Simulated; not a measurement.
# Ca15S16, PBE: a self-consistent calculation at fixed positions

Program: an electronic-structure code (development build), plane waves with its own PAW datasets. The cell is a crystal's, with a point defect. It was generated, and needn't be a real material.

## Input

Lengths are in Å, energies in eV and positions fractional. Keys for the starting density, mixing and convergence are left out.

```yaml
crystal:
  lattice:
    - [-5.6942167, 5.6942167, 5.6942167]
    - [5.6942167, -5.6942167, 5.6942167]
    - [5.6942167, 5.6942167, -5.6942167]
  atoms:
    - { symbol: Ca, position: [0.0, 0.25, 0.75] }
    - { symbol: Ca, position: [0.0, 0.5, 0.5] }
    - { symbol: Ca, position: [0.0, 0.75, 0.25] }
    - { symbol: Ca, position: [0.25, 0.0, 0.75] }
    - { symbol: Ca, position: [0.25, 0.25, 0.5] }
    - { symbol: Ca, position: [0.25, 0.5, 0.25] }
    - { symbol: Ca, position: [0.25, 0.75, 0.0] }
    - { symbol: Ca, position: [0.5, 0.0, 0.5] }
    - { symbol: Ca, position: [0.5, 0.25, 0.25] }
    - { symbol: Ca, position: [0.5, 0.5, 0.0] }
    - { symbol: Ca, position: [0.5, 0.75, 0.75] }
    - { symbol: Ca, position: [0.75, 0.0, 0.25] }
    - { symbol: Ca, position: [0.75, 0.25, 0.0] }
    - { symbol: Ca, position: [0.75, 0.5, 0.75] }
    - { symbol: Ca, position: [0.75, 0.75, 0.5] }
    - { symbol: S, position: [0.5, 0.5, 0.5] }
    - { symbol: S, position: [0.5, 0.75, 0.25] }
    - { symbol: S, position: [0.5, 0.0, 0.0] }
    - { symbol: S, position: [0.5, 0.25, 0.75] }
    - { symbol: S, position: [0.75, 0.5, 0.25] }
    - { symbol: S, position: [0.737995102, 0.737995102, 0.0], spin: 0.1667 }
    - { symbol: S, position: [0.737995102, 0.0, 0.737995102], spin: 0.1667 }
    - { symbol: S, position: [0.75, 0.25, 0.5] }
    - { symbol: S, position: [0.0, 0.5, 0.0] }
    - { symbol: S, position: [0.0, 0.737995102, 0.737995102], spin: 0.1667 }
    - { symbol: S, position: [0.0, 0.0, 0.5] }
    - { symbol: S, position: [0.0, 0.262004898, 0.262004898], spin: 0.1667 }
    - { symbol: S, position: [0.25, 0.5, 0.75] }
    - { symbol: S, position: [0.25, 0.75, 0.5] }
    - { symbol: S, position: [0.262004898, 0.0, 0.262004898], spin: 0.1667 }
    - { symbol: S, position: [0.262004898, 0.262004898, 0.0], spin: 0.1667 }
kpoints:
  mp_grid: { grid: [3, 3, 3], shift: [0.5, 0.5, 0.5] }
magnetization:
  spin_polarized: true
scf:
  occupations: { method: fermi_dirac }
hamiltonian:
  pseudopotentials: { kind: paw }
  xc: pbe
basis:
  ecutwfc: 420
total_charge: -1
```

## Result

- Free energy: -41742.7510 eV per cell, -1346.5404 eV per atom (its zero depends on the PAW datasets)
- Energy extrapolated to zero smearing: -41742.6282 eV per cell
- Valence electrons: 247
- k-points at the start of the run: 4
- Spin: collinear, with every site's spin moment under 0.01 μB

Electrons near each atom are the smooth valence density's integral over a sphere (radii in Å: Ca 1.40, S 1.32). The spheres may overlap, only waves up to 11 Å⁻¹ are summed, and the values aren't ionic charges.

| Atom | Electrons |
|---|---|
| Ca 1 | 8.46 |
| Ca 2 | 8.53 |
| Ca 3 | 8.46 |
| Ca 4 | 8.46 |
| Ca 5 | 8.46 |
| Ca 6 | 8.46 |
| Ca 7 | 8.46 |
| Ca 8 | 8.53 |
| Ca 9 | 8.46 |
| Ca 10 | 8.53 |
| Ca 11 | 8.46 |
| Ca 12 | 8.46 |
| Ca 13 | 8.46 |
| Ca 14 | 8.46 |
| Ca 15 | 8.46 |
| S 16 | 5.41 |
| S 17 | 5.40 |
| S 18 | 5.41 |
| S 19 | 5.40 |
| S 20 | 5.40 |
| S 21 | 5.36 |
| S 22 | 5.36 |
| S 23 | 5.40 |
| S 24 | 5.41 |
| S 25 | 5.36 |
| S 26 | 5.41 |
| S 27 | 5.36 |
| S 28 | 5.40 |
| S 29 | 5.40 |
| S 30 | 5.36 |
| S 31 | 5.36 |

Long-wave Fourier components of the smooth valence density, as its integral over the cell times exp(-iG·r), in electrons:

| h k l | d, Å | Re | Im |
|---|---|---|---|
| 0 0 1 | 8.053 | -10.5 | 0.00 |
| 0 1 0 | 8.053 | -10.5 | 0.00 |
| 0 1 -1 | 8.053 | -10.5 | 0.00 |
| 1 0 0 | 8.053 | -10.5 | 0.00 |
| 1 0 -1 | 8.053 | -10.5 | 0.00 |
| 1 -1 0 | 8.053 | -10.5 | 0.00 |
| 1 1 -1 | 5.694 | -7.71 | 0.00 |
| 1 -1 1 | 5.694 | -7.71 | 0.00 |
| 1 -1 -1 | 5.694 | -7.71 | 0.00 |
| 0 1 1 | 4.649 | -8.68 | 0.00 |
| 0 1 -2 | 4.649 | -8.68 | 0.00 |
| 0 2 -1 | 4.649 | -8.68 | 0.00 |
| 1 0 1 | 4.649 | -8.68 | 0.00 |
| 1 0 -2 | 4.649 | -8.68 | 0.00 |

This state isn't known to be the ground state.
